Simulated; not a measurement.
# Mg2Sb4S8Br2, r2SCAN: a self-consistent calculation at fixed positions

Program: an electronic-structure code (development build), plane waves with its own PAW datasets. The cell is a known structure type with other elements put in, at an estimated volume. It was generated, and needn't be a real material.

## Input

Lengths are in Å, energies in eV and positions fractional. Keys for the starting density, mixing and convergence are left out.

```yaml
crystal:
  lattice:
    - [0.0, 3.860749, 0.0]
    - [10.072193, -1.930375, 0.0]
    - [-4.405368, 1.930375, -10.168746]
  atoms:
    - { symbol: Mg, position: [0.33668, 0.10714, 0.43378] }
    - { symbol: Mg, position: [0.66332, 0.89286, 0.56622] }
    - { symbol: Sb, position: [0.04659, 0.31008, 0.2169] }
    - { symbol: Sb, position: [0.95341, 0.68992, 0.7831] }
    - { symbol: Sb, position: [0.70494, 0.31292, 0.90304] }
    - { symbol: Sb, position: [0.29506, 0.68708, 0.09696] }
    - { symbol: S, position: [0.2123, 0.0764, 0.6518] }
    - { symbol: S, position: [0.7877, 0.9236, 0.3482] }
    - { symbol: S, position: [0.3195, 0.5075, 0.8685] }
    - { symbol: S, position: [0.6805, 0.4925, 0.1315] }
    - { symbol: S, position: [0.1013, 0.1779, 0.9753] }
    - { symbol: S, position: [0.8987, 0.8221, 0.0247] }
    - { symbol: S, position: [0.4634, 0.139, 0.2122] }
    - { symbol: S, position: [0.5366, 0.861, 0.7878] }
    - { symbol: Br, position: [0.89602, 0.32676, 0.53472] }
    - { symbol: Br, position: [0.10398, 0.67324, 0.46528] }
kpoints:
  mp_grid: { grid: [5, 2, 2], shift: [0.0, 0.5, 0.0] }
magnetization:
  spin_polarized: false
scf:
  occupations: { method: fermi_dirac }
  lower_state_search: "off"
hamiltonian:
  pseudopotentials: { kind: paw }
  xc: r2scan
basis:
  ecutwfc: 500
```

## Result

- Free energy: -42690.5187 eV per cell, -2668.1574 eV per atom (its zero depends on the PAW datasets)
- Energy extrapolated to zero smearing: -42690.3429 eV per cell
- Valence electrons: 142
- k-points at the start of the run: 10
- Spin: not polarised

Electrons near each atom are the smooth valence density's integral over a sphere (radii in Å: Mg 1.40, Sb 1.40, S 1.32, Br 1.40). The spheres may overlap, only waves up to 11 Å⁻¹ are summed, and the values aren't ionic charges.

| Atom | Electrons |
|---|---|
| Mg 1 | 8.90 |
| Mg 2 | 8.90 |
| Sb 3 | 12.92 |
| Sb 4 | 12.92 |
| Sb 5 | 12.89 |
| Sb 6 | 12.89 |
| S 7 | 5.23 |
| S 8 | 5.23 |
| S 9 | 5.30 |
| S 10 | 5.30 |
| S 11 | 5.29 |
| S 12 | 5.29 |
| S 13 | 5.26 |
| S 14 | 5.26 |
| Br 15 | 6.07 |
| Br 16 | 6.07 |

Long-wave Fourier components of the smooth valence density, as its integral over the cell times exp(-iG·r), in electrons:

| h k l | d, Å | Re | Im |
|---|---|---|---|
| 0 0 1 | 10.169 | 13.4 | 0.00 |
| 0 1 0 | 9.242 | -1.40 | 0.00 |
| 0 1 -1 | 8.798 | -9.48 | 0.00 |
| 0 1 1 | 5.789 | -37.3 | 0.00 |
| 0 1 -2 | 5.466 | -4.47 | 0.00 |
| 0 0 2 | 5.084 | 4.14 | 0.00 |
| 0 2 -1 | 5.026 | -14.6 | 0.00 |
| 0 2 0 | 4.621 | -27.8 | 0.00 |
| 0 2 -2 | 4.399 | 2.54 | 0.00 |
| 0 1 2 | 3.854 | 16.3 | 0.00 |
| 1 0 0 | 3.771 | 9.84 | 0.00 |
| 1 -1 1 | 3.771 | 9.84 | 0.00 |
| 0 1 -3 | 3.692 | -19.2 | 0.00 |
| 0 2 1 | 3.691 | -18.3 | 0.00 |

This state isn't known to be the ground state.
